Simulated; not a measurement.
# RhLiFe2, r2SCAN: a self-consistent calculation at fixed positions

Program: an electronic-structure code (development build), plane waves with its own PAW datasets. The cell is a known structure type with other elements put in, at an estimated volume. It was generated, and needn't be a real material.

## Input

Lengths are in Å, energies in eV and positions fractional. Keys for the starting density, mixing and convergence are left out.

```yaml
crystal:
  lattice:
    - [3.156594, 0.0, 0.0]
    - [-1.578297, 2.733694, 0.0]
    - [-1.578297, 0.911231, 4.982265]
  atoms:
    - { symbol: Rh, position: [0.0, 0.0, 0.0] }
    - { symbol: Li, position: [0.5, 0.5, 0.5] }
    - { symbol: Fe, position: [0.25, 0.75, 0.75] }
    - { symbol: Fe, position: [0.75, 0.25, 0.25] }
kpoints:
  mp_grid: { grid: [7, 7, 4], shift: [0.5, 0.5, 0.0] }
magnetization:
  spin_polarized: false
scf:
  occupations: { method: gaussian, width: 0.0145 }
  lower_state_search: "off"
hamiltonian:
  pseudopotentials: { kind: paw }
  xc: r2scan
basis:
  ecutwfc: 500
```

## Result

- Free energy: -15585.4996 eV per cell, -3896.3749 eV per atom (its zero depends on the PAW datasets)
- Energy extrapolated to zero smearing: -15585.4994 eV per cell
- Valence electrons: 52
- k-points at the start of the run: 60
- Spin: not polarised

Electrons near each atom are the smooth valence density's integral over a sphere (radii in Å: Rh 1.40, Li 1.40, Fe 1.40). The spheres may overlap, only waves up to 11 Å⁻¹ are summed, and the values aren't ionic charges.

| Atom | Electrons |
|---|---|
| Rh 1 | 17.24 |
| Li 2 | 4.00 |
| Fe 3 | 16.50 |
| Fe 4 | 16.50 |

Long-wave Fourier components of the smooth valence density, as its integral over the cell times exp(-iG·r), in electrons:

| h k l | d, Å | Re | Im |
|---|---|---|---|
| 0 0 1 | 4.982 | 11.7 | 0.00 |
| 0 1 0 | 2.689 | 7.92 | 0.00 |
| 1 0 0 | 2.689 | 7.92 | 0.00 |
| 1 -1 -1 | 2.689 | 7.92 | 0.00 |
| 0 1 1 | 2.567 | -9.90 | 0.00 |
| 1 0 -1 | 2.567 | -9.90 | 0.00 |
| 1 -1 0 | 2.567 | -9.90 | 0.00 |
| 0 0 2 | 2.491 | -9.71 | 0.00 |
| 0 1 -1 | 2.206 | 27.6 | 0.00 |
| 1 0 1 | 2.206 | 27.6 | 0.00 |
| 1 -1 -2 | 2.206 | 27.6 | 0.00 |
| 0 1 2 | 2.017 | 5.17 | 0.00 |
| 1 0 -2 | 2.017 | 5.17 | 0.00 |
| 1 -1 1 | 2.017 | 5.17 | 0.00 |

This state isn't known to be the ground state.
